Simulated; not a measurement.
# CrF6Mg, PBE +U: a self-consistent calculation at fixed positions

Program: an electronic-structure code (development build), plane waves with its own PAW datasets. The cell is strained, with displaced atoms. It was generated, and needn't be a real material.

## Input

Lengths are in Å, energies in eV and positions fractional. Keys for the starting density, mixing and convergence are left out.

```yaml
crystal:
  lattice:
    - [5.135763, -0.070496, 0.002555]
    - [-2.628933, 4.408683, -0.001604]
    - [0.0429, -2.915944, 4.372253]
  atoms:
    - { symbol: Cr, position: [0.988642, 0.002598, 0.992339] }
    - { symbol: F, position: [0.224502, 0.878372, 0.749829] }
    - { symbol: F, position: [0.858324, 0.095855, 0.766572] }
    - { symbol: F, position: [0.652055, 0.519002, 0.762793] }
    - { symbol: F, position: [0.744196, 0.103491, 0.260814] }
    - { symbol: F, position: [0.125925, 0.916971, 0.258282] }
    - { symbol: F, position: [0.356706, 0.493001, 0.236322] }
    - { symbol: Mg, position: [0.505058, 0.020392, 0.505577] }
kpoints:
  mp_grid: { grid: [4, 5, 4], shift: [0.5, 0.0, 0.5] }
magnetization:
  spin_polarized: true
scf:
  occupations: { method: cold, width: 0.0414 }
hamiltonian:
  pseudopotentials: { kind: paw }
  xc: pbe
  hubbard:
    projectors: all-electron-ortho-atomic
    sites: [{ species: Cr, l: d, u_eff: 5.13 }]
basis:
  ecutwfc: 420
```

## Result

- Free energy: -10153.7689 eV per cell, -1269.2211 eV per atom (its zero depends on the PAW datasets)
- Energy extrapolated to zero smearing: -10153.7689 eV per cell
- Valence electrons: 66
- k-points at the start of the run: 40
- Spin: collinear
- Total spin moment of the cell: about 2.0 μB

Electrons near each atom are the smooth valence density's integral over a sphere (radii in Å: Cr 1.40, F 0.96, Mg 1.40). The spheres may overlap, only waves up to 11 Å⁻¹ are summed, and the values aren't ionic charges. The spin moments are the program's own, from other spheres that don't overlap.

| Atom | Electrons | Spin moment, μB |
|---|---|---|
| Cr 1 | 14.86 | 1.63 |
| F 2 | 6.74 | 0.00 |
| F 3 | 6.77 | -0.02 |
| F 4 | 6.77 | -0.02 |
| F 5 | 6.77 | 0.00 |
| F 6 | 6.72 | -0.03 |
| F 7 | 6.73 | -0.03 |
| Mg 8 | 10.12 | 0.00 |

Eigenvalues of the Hubbard occupation matrices (spin up; spin down):

- Cr 1 3d: 0.29 0.33 0.36 0.97 0.97; 0.11 0.12 0.17 0.26 0.29

Long-wave Fourier components of the smooth valence density, as its integral over the cell times exp(-iG·r), in electrons:

| h k l | d, Å | Re | Im |
|---|---|---|---|
| 0 0 1 | 4.372 | 3.76 | 0.70 |
| 1 -1 0 | 4.240 | 5.59 | 0.10 |
| 1 0 0 | 4.151 | 4.27 | 1.67 |
| 0 1 -1 | 4.148 | 4.14 | 0.57 |
| 1 -1 1 | 3.702 | 25.3 | 1.91 |
| 1 0 -1 | 3.638 | 23.5 | -0.44 |
| 0 1 0 | 3.638 | 24.8 | -0.56 |
| 1 -1 -1 | 2.645 | 9.93 | 2.21 |
| 1 0 1 | 2.625 | 9.02 | 1.62 |
| 0 1 -2 | 2.623 | 8.09 | -3.83 |
| 2 -1 0 | 2.567 | 2.25 | -0.37 |
| 1 -2 1 | 2.566 | 0.31 | 1.53 |
| 1 1 -1 | 2.505 | 2.40 | -1.34 |
| 1 -1 2 | 2.265 | -0.82 | 1.13 |

This state isn't known to be the ground state.
